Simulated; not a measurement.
# RhTe2, a composed functional: a self-consistent calculation at fixed positions

Program: an electronic-structure code (development build), plane waves with its own PAW datasets. The cell is a known structure type with other elements put in, at an estimated volume. It was generated, and needn't be a real material.

## Input

Lengths are in Å, energies in eV and positions fractional. Keys for the starting density, mixing and convergence are left out.

```yaml
crystal:
  lattice:
    - [4.028923, 0.0, 0.0]
    - [-2.014461, 3.489153, 0.0]
    - [0.0, 0.0, 5.119255]
  atoms:
    - { symbol: Rh, position: [0.0, 0.0, 0.0] }
    - { symbol: Te, position: [0.3333, 0.6667, 0.26628] }
    - { symbol: Te, position: [0.6667, 0.3333, 0.73372] }
kpoints:
  mp_grid: { grid: [5, 5, 4], shift: [0.0, 0.0, 0.0] }
magnetization:
  spin_polarized: false
scf:
  occupations: { method: cold, width: 0.1851 }
  lower_state_search: "off"
hamiltonian:
  pseudopotentials: { kind: paw }
  xc: { exchange: r2scan, correlation: pbesol }
basis:
  ecutwfc: 500
```

## Result

- Free energy: -20433.0556 eV per cell, -6811.0185 eV per atom (its zero depends on the PAW datasets)
- Energy extrapolated to zero smearing: -20433.0598 eV per cell
- Valence electrons: 49
- k-points at the start of the run: 33
- Spin: not polarised

Electrons near each atom are the smooth valence density's integral over a sphere (radii in Å: Rh 1.40, Te 1.40). The spheres may overlap, only waves up to 11 Å⁻¹ are summed, and the values aren't ionic charges.

| Atom | Electrons |
|---|---|
| Rh 1 | 16.34 |
| Te 2 | 14.10 |
| Te 3 | 14.10 |

Long-wave Fourier components of the smooth valence density, as its integral over the cell times exp(-iG·r), in electrons:

| h k l | d, Å | Re | Im |
|---|---|---|---|
| 0 0 1 | 5.119 | 11.7 | 0.00 |
| 0 1 0 | 3.489 | 1.50 | 0.00 |
| 1 0 0 | 3.489 | 1.50 | 0.00 |
| 1 -1 0 | 3.489 | 1.49 | 0.00 |
| 0 1 1 | 2.883 | 26.8 | 0.00 |
| 0 1 -1 | 2.883 | -4.27 | 0.00 |
| 1 0 1 | 2.883 | -4.27 | 0.00 |
| 1 0 -1 | 2.883 | 26.8 | 0.00 |
| 1 -1 1 | 2.883 | 26.8 | 0.00 |
| 1 -1 -1 | 2.883 | -4.26 | 0.00 |
| 0 0 2 | 2.560 | -6.54 | 0.00 |
| 0 1 2 | 2.064 | 10.9 | 0.00 |
| 0 1 -2 | 2.064 | 15.3 | 0.00 |
| 1 0 2 | 2.064 | 15.3 | 0.00 |

This state isn't known to be the ground state.
